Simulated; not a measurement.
# Sr4C6Cl2Mn2, PBE: a self-consistent calculation at fixed positions

Program: an electronic-structure code (development build), plane waves with its own PAW datasets. The cell is a known structure type with other elements put in, then strained and with its atoms displaced. It was generated, and needn't be a real material.

## Input

Lengths are in Å, energies in eV and positions fractional. Keys for the starting density, mixing and convergence are left out.

```yaml
crystal:
  lattice:
    - [3.934706, -0.062251, 0.023625]
    - [-0.062251, 3.889803, -0.058378]
    - [0.090628, -0.223944, 15.058461]
  atoms:
    - { symbol: Sr, position: [0.255885, 0.261147, 0.342843] }
    - { symbol: Sr, position: [0.733075, 0.740147, 0.656963] }
    - { symbol: C, position: [0.760154, 0.254087, 0.233546] }
    - { symbol: C, position: [0.258171, 0.750425, 0.23285] }
    - { symbol: C, position: [0.246323, 0.730686, 0.770227] }
    - { symbol: C, position: [0.747682, 0.260904, 0.77482] }
    - { symbol: Cl, position: [0.752646, 0.766351, 0.426731] }
    - { symbol: Cl, position: [0.258052, 0.245349, 0.576475] }
    - { symbol: C, position: [0.73464, 0.756771, 0.072542] }
    - { symbol: C, position: [0.258797, 0.232098, 0.930687] }
    - { symbol: Sr, position: [0.253494, 0.242323, 0.087468] }
    - { symbol: Sr, position: [0.763121, 0.752506, 0.909955] }
    - { symbol: Mn, position: [0.742973, 0.735073, 0.214599] }
    - { symbol: Mn, position: [0.255747, 0.227501, 0.788787] }
kpoints:
  mp_grid: { grid: [5, 5, 2], shift: [0.0, 0.5, 0.0] }
magnetization:
  spin_polarized: false
scf:
  occupations: { method: fermi_dirac }
  lower_state_search: "off"
hamiltonian:
  pseudopotentials: { kind: paw }
  xc: pbe
basis:
  ecutwfc: 420
```

## Result

- Free energy: -25636.3868 eV per cell, -1831.1705 eV per atom (its zero depends on the PAW datasets)
- Energy extrapolated to zero smearing: -25636.2901 eV per cell
- Valence electrons: 108
- k-points at the start of the run: 26
- Spin: not polarised

Electrons near each atom are the smooth valence density's integral over a sphere (radii in Å: Sr 1.40, C 1.06, Cl 1.28, Mn 1.40). The spheres may overlap, only waves up to 11 Å⁻¹ are summed, and the values aren't ionic charges.

| Atom | Electrons |
|---|---|
| Sr 1 | 8.18 |
| Sr 2 | 8.15 |
| C 3 | 3.60 |
| C 4 | 3.58 |
| C 5 | 3.60 |
| C 6 | 3.57 |
| Cl 7 | 6.24 |
| Cl 8 | 6.25 |
| C 9 | 3.39 |
| C 10 | 3.41 |
| Sr 11 | 8.23 |
| Sr 12 | 8.23 |
| Mn 13 | 15.37 |
| Mn 14 | 15.37 |

Long-wave Fourier components of the smooth valence density, as its integral over the cell times exp(-iG·r), in electrons:

| h k l | d, Å | Re | Im |
|---|---|---|---|
| 0 0 1 | 15.053 | 9.39 | 0.07 |
| 0 0 2 | 7.526 | -26.3 | 0.93 |
| 0 0 3 | 5.018 | -8.89 | 0.78 |
| 1 0 0 | 3.933 | -2.04 | -0.07 |
| 0 1 0 | 3.887 | 0.61 | 0.05 |
| 1 0 1 | 3.816 | 13.7 | -0.32 |
| 1 0 -1 | 3.795 | -13.0 | -0.30 |
| 0 1 -1 | 3.791 | -12.5 | -2.50 |
| 0 0 4 | 3.763 | 4.57 | -1.40 |
| 0 1 1 | 3.737 | 13.8 | 1.72 |
| 1 0 2 | 3.502 | 8.26 | 0.97 |
| 0 1 -2 | 3.496 | -6.50 | -1.68 |
| 1 0 -2 | 3.470 | -6.48 | -1.48 |
| 0 1 2 | 3.413 | 8.73 | 0.89 |

This state isn't known to be the ground state.
